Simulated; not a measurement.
# Ge4Ca8, r2SCAN: a self-consistent calculation at fixed positions

Program: an electronic-structure code (development build), plane waves with its own PAW datasets. The cell is a known structure type with other elements put in, then strained and with its atoms displaced. It was generated, and needn't be a real material.

## Input

Lengths are in Å, energies in eV and positions fractional. Keys for the starting density, mixing and convergence are left out.

```yaml
crystal:
  lattice:
    - [8.122518, 0.099485, 0.106964]
    - [0.061055, 4.889608, 0.07434]
    - [0.12302, 0.139316, 8.979452]
  atoms:
    - { symbol: Ge, position: [0.294757, 0.188164, 0.394409] }
    - { symbol: Ge, position: [0.217441, 0.808018, 0.908182] }
    - { symbol: Ge, position: [0.773026, 0.2086, 0.109535] }
    - { symbol: Ge, position: [0.695695, 0.752247, 0.590719] }
    - { symbol: Ca, position: [0.155466, 0.300251, 0.054292] }
    - { symbol: Ca, position: [0.34787, 0.704434, 0.586567] }
    - { symbol: Ca, position: [0.678891, 0.211941, 0.453198] }
    - { symbol: Ca, position: [0.870186, 0.777146, 0.919374] }
    - { symbol: Ca, position: [0.038063, 0.253742, 0.664401] }
    - { symbol: Ca, position: [0.481087, 0.730561, 0.183246] }
    - { symbol: Ca, position: [0.516748, 0.207081, 0.84625] }
    - { symbol: Ca, position: [0.964463, 0.740402, 0.289808] }
kpoints:
  mp_grid: { grid: [3, 4, 2], shift: [0.5, 0.0, 0.5] }
magnetization:
  spin_polarized: false
scf:
  occupations: { method: fermi_dirac }
  lower_state_search: "off"
hamiltonian:
  pseudopotentials: { kind: paw }
  xc: r2scan
basis:
  ecutwfc: 500
```

## Result

- Free energy: -31791.5901 eV per cell, -2649.2992 eV per atom (its zero depends on the PAW datasets)
- Energy extrapolated to zero smearing: -31791.5851 eV per cell
- Valence electrons: 136
- k-points at the start of the run: 12
- Spin: not polarised

Electrons near each atom are the smooth valence density's integral over a sphere (radii in Å: Ge 1.40, Ca 1.40). The spheres may overlap, only waves up to 11 Å⁻¹ are summed, and the values aren't ionic charges.

| Atom | Electrons |
|---|---|
| Ge 1 | 12.84 |
| Ge 2 | 13.02 |
| Ge 3 | 12.91 |
| Ge 4 | 12.99 |
| Ca 5 | 8.49 |
| Ca 6 | 8.46 |
| Ca 7 | 8.57 |
| Ca 8 | 8.47 |
| Ca 9 | 8.34 |
| Ca 10 | 8.29 |
| Ca 11 | 8.34 |
| Ca 12 | 8.33 |

Long-wave Fourier components of the smooth valence density, as the integral over the cell of the density times exp(-iG·r), in electrons:

| h k l | d, Å | Re | Im |
|---|---|---|---|
| 0 0 1 | 8.974 | 1.70 | -0.64 |
| 1 0 0 | 8.118 | -1.79 | -0.48 |
| 1 0 1 | 6.101 | 15.9 | -3.39 |
| 1 0 -1 | 5.943 | 9.76 | -2.76 |
| 0 1 0 | 4.887 | 11.3 | 0.89 |
| 0 0 2 | 4.487 | 16.7 | -2.39 |
| 0 1 1 | 4.347 | -10.1 | 0.65 |
| 0 1 -1 | 4.238 | 14.4 | 0.36 |
| 1 1 0 | 4.232 | -1.62 | 0.49 |
| 1 -1 0 | 4.143 | -1.44 | 1.28 |
| 2 0 0 | 4.059 | -23.9 | -0.86 |
| 1 0 2 | 3.972 | 20.0 | 0.41 |
| 1 1 1 | 3.888 | 19.5 | 7.06 |
| 1 0 -2 | 3.884 | -23.6 | -0.43 |

This state isn't known to be the ground state.
